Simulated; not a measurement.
# Li, a composed functional: a self-consistent calculation at fixed positions

Program: an electronic-structure code (development build), plane waves with its own PAW datasets. The system is an isolated atom, molecule or cluster in a periodic box.

## Input

Lengths are in Å, energies in eV and positions fractional. Keys for the starting density, mixing and convergence are left out.

```yaml
crystal:
  lattice:
    - [7.167219, 0.0, 0.0]
    - [0.0, 7.504425, 0.0]
    - [0.0, 0.0, 7.801441]
  atoms:
    - { symbol: Li, position: [0.5, 0.5, 0.5], spin: 1.0 }
kpoints:
  mp_grid: { grid: [1, 1, 1], shift: [0.0, 0.0, 0.0] }
magnetization:
  spin_polarized: true
scf:
  occupations: { method: fermi_dirac, width: 0.0245 }
hamiltonian:
  pseudopotentials: { kind: paw }
  xc: { exchange: rpbe, correlation: pbe }
basis:
  ecutwfc: 420
```

## Result

- Free energy: -204.0921 eV per cell, -204.0921 eV per atom (its zero depends on the PAW datasets)
- Energy extrapolated to zero smearing: -204.0921 eV per cell
- Valence electrons: 3
- k-points at the start of the run: 1
- Spin: collinear
- Total spin moment of the cell: about 1.0 μB

Electrons near each atom are the smooth valence density's integral over a sphere (radii in Å: Li 1.40). The spheres may overlap, only waves up to 11 Å⁻¹ are summed, and the values aren't ionic charges. The spin moments are the program's own, from other spheres that don't overlap.

| Atom | Electrons | Spin moment, μB |
|---|---|---|
| Li 1 | 2.19 | 0.87 |

Long-wave Fourier components of the smooth valence density, as its integral over the cell times exp(-iG·r), in electrons:

| h k l | d, Å | Re | Im |
|---|---|---|---|
| 0 0 1 | 7.801 | -2.53 | 0.00 |
| 0 1 0 | 7.504 | -2.50 | 0.00 |
| 1 0 0 | 7.167 | -2.45 | 0.00 |
| 0 1 1 | 5.408 | 2.24 | 0.00 |
| 0 1 -1 | 5.408 | 2.24 | 0.00 |
| 1 0 1 | 5.278 | 2.21 | 0.00 |
| 1 0 -1 | 5.278 | 2.21 | 0.00 |
| 1 1 0 | 5.183 | 2.19 | 0.00 |
| 1 -1 0 | 5.183 | 2.19 | 0.00 |
| 1 1 1 | 4.317 | -2.04 | 0.00 |
| 1 1 -1 | 4.317 | -2.04 | 0.00 |
| 1 -1 1 | 4.317 | -2.04 | 0.00 |
| 1 -1 -1 | 4.317 | -2.04 | 0.00 |
| 0 0 2 | 3.901 | 1.98 | 0.00 |

This state isn't known to be the ground state.
